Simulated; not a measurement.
# Ge6Mg2, PBE: a self-consistent calculation at fixed positions

Program: an electronic-structure code (development build), plane waves with its own PAW datasets. The cell is a known structure type with other elements put in, then strained and with its atoms displaced. It was generated, and needn't be a real material.

## Input

Lengths are in Å, energies in eV and positions fractional. Keys for the starting density, mixing and convergence are left out.

```yaml
crystal:
  lattice:
    - [-0.068665, 5.470054, -0.13012]
    - [5.697475, -0.068665, -0.064681]
    - [2.878139, 2.828908, -5.591112]
  atoms:
    - { symbol: Ge, position: [0.538068, 0.512414, 0.979466] }
    - { symbol: Ge, position: [0.279046, 0.788804, 0.479566] }
    - { symbol: Mg, position: [0.013402, 0.01574, 0.995772] }
    - { symbol: Mg, position: [0.755228, 0.232873, 0.527898] }
    - { symbol: Ge, position: [0.383029, 0.326644, 0.772179] }
    - { symbol: Ge, position: [0.666521, 0.134762, 0.229527] }
    - { symbol: Ge, position: [0.839939, 0.865977, 0.758974] }
    - { symbol: Ge, position: [0.164571, 0.625535, 0.226982] }
kpoints:
  mp_grid: { grid: [4, 4, 4], shift: [0.5, 0.0, 0.0] }
magnetization:
  spin_polarized: false
scf:
  occupations: { method: fermi_dirac }
  lower_state_search: "off"
hamiltonian:
  pseudopotentials: { kind: paw }
  xc: pbe
basis:
  ecutwfc: 420
```

## Result

- Free energy: -29610.9716 eV per cell, -3701.3715 eV per atom (its zero depends on the PAW datasets)
- Energy extrapolated to zero smearing: -29610.9044 eV per cell
- Valence electrons: 104
- k-points at the start of the run: 32
- Spin: not polarised

Electrons near each atom are the smooth valence density's integral over a sphere (radii in Å: Ge 1.40, Mg 1.40). The spheres may overlap, only waves up to 11 Å⁻¹ are summed, and the values aren't ionic charges.

| Atom | Electrons |
|---|---|
| Ge 1 | 13.47 |
| Ge 2 | 12.94 |
| Mg 3 | 9.61 |
| Mg 4 | 9.49 |
| Ge 5 | 13.11 |
| Ge 6 | 13.17 |
| Ge 7 | 13.44 |
| Ge 8 | 12.98 |

Long-wave Fourier components of the smooth valence density, as its integral over the cell times exp(-iG·r), in electrons:

| h k l | d, Å | Re | Im |
|---|---|---|---|
| 0 0 1 | 5.488 | 5.90 | 1.88 |
| 0 1 1 | 5.105 | -3.68 | -2.56 |
| 0 1 0 | 5.006 | 2.31 | 1.02 |
| 1 0 1 | 4.987 | -7.27 | 1.18 |
| 1 0 0 | 4.801 | -7.24 | 1.08 |
| 1 -1 0 | 3.994 | -0.26 | 1.63 |
| 1 1 1 | 3.894 | 0.27 | -6.28 |
| 1 -1 1 | 3.257 | 39.8 | 38.8 |
| 1 1 2 | 3.254 | 35.5 | -45.7 |
| 1 -1 -1 | 3.202 | 27.2 | -41.8 |
| 0 1 2 | 3.112 | -4.54 | 2.05 |
| 1 0 2 | 3.109 | 3.20 | -7.26 |
| 1 1 0 | 3.103 | 32.9 | 30.1 |
| 0 1 -1 | 3.045 | -9.32 | -4.29 |

This state isn't known to be the ground state.
